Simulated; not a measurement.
# Si2Ag2Ce, HSE06: a self-consistent calculation at fixed positions

Program: an electronic-structure code (development build), plane waves with its own PAW datasets. The cell is a known structure type with other elements put in, at an estimated volume. It was generated, and needn't be a real material.

## Input

Lengths are in Å, energies in eV and positions fractional. Keys for the starting density, mixing and convergence are left out.

```yaml
crystal:
  lattice:
    - [0.0, 4.219943, 0.0]
    - [4.219943, 0.0, 0.0]
    - [2.109971, 2.109971, -5.355079]
  atoms:
    - { symbol: Si, position: [0.378, 0.378, 0.244] }
    - { symbol: Si, position: [0.622, 0.622, 0.756] }
    - { symbol: Ag, position: [0.75, 0.25, 0.5] }
    - { symbol: Ag, position: [0.25, 0.75, 0.5] }
    - { symbol: Ce, position: [0.0, 0.0, 0.0] }
kpoints:
  mp_grid: { grid: [3, 3, 2], shift: [0, 0, 0] }
magnetization:
  spin_polarized: false
scf:
  occupations: { method: fermi_dirac }
hamiltonian:
  pseudopotentials: { kind: paw }
  xc: hse06
basis:
  ecutwfc: 420
```

## Result

The hybrid ran on the mesh above. Its free energy and density were then corrected to a 5×5×4 mesh, by adding the change that a PBE run showed between the two meshes.

- Free energy: -23040.2220 eV per cell, -4608.0444 eV per atom (its zero depends on the PAW datasets)
- Valence electrons: 58
- k-points at the start of the run: 8
- Spin: not polarised

Electrons near each atom are the smooth valence density's integral over a sphere (radii in Å: Si 1.40, Ag 1.40, Ce 1.40). The spheres may overlap, only waves up to 11 Å⁻¹ are summed, and the values aren't ionic charges.

| Atom | Electrons |
|---|---|
| Si 1 | 3.45 |
| Si 2 | 3.45 |
| Ag 3 | 18.39 |
| Ag 4 | 18.39 |
| Ce 5 | 9.20 |

Long-wave Fourier components of the smooth valence density, as its integral over the cell times exp(-iG·r), in electrons:

| h k l | d, Å | Re | Im |
|---|---|---|---|
| 0 0 1 | 5.355 | -24.3 | 0.00 |
| 0 1 0 | 3.926 | 3.74 | 0.00 |
| 0 1 1 | 3.926 | 3.74 | 0.00 |
| 1 0 0 | 3.926 | 3.74 | 0.00 |
| 1 0 1 | 3.926 | 3.74 | 0.00 |
| 1 -1 0 | 2.984 | -18.8 | 0.00 |
| 1 1 1 | 2.984 | -18.8 | 0.00 |
| 0 1 2 | 2.725 | 4.74 | 0.00 |
| 0 1 -1 | 2.725 | 4.74 | 0.00 |
| 1 0 2 | 2.725 | 4.74 | 0.00 |
| 1 0 -1 | 2.725 | 4.74 | 0.00 |
| 0 0 2 | 2.678 | 25.1 | 0.00 |
| 1 1 0 | 2.607 | 25.9 | 0.00 |
| 1 1 2 | 2.607 | 25.9 | 0.00 |

This state isn't known to be the ground state.
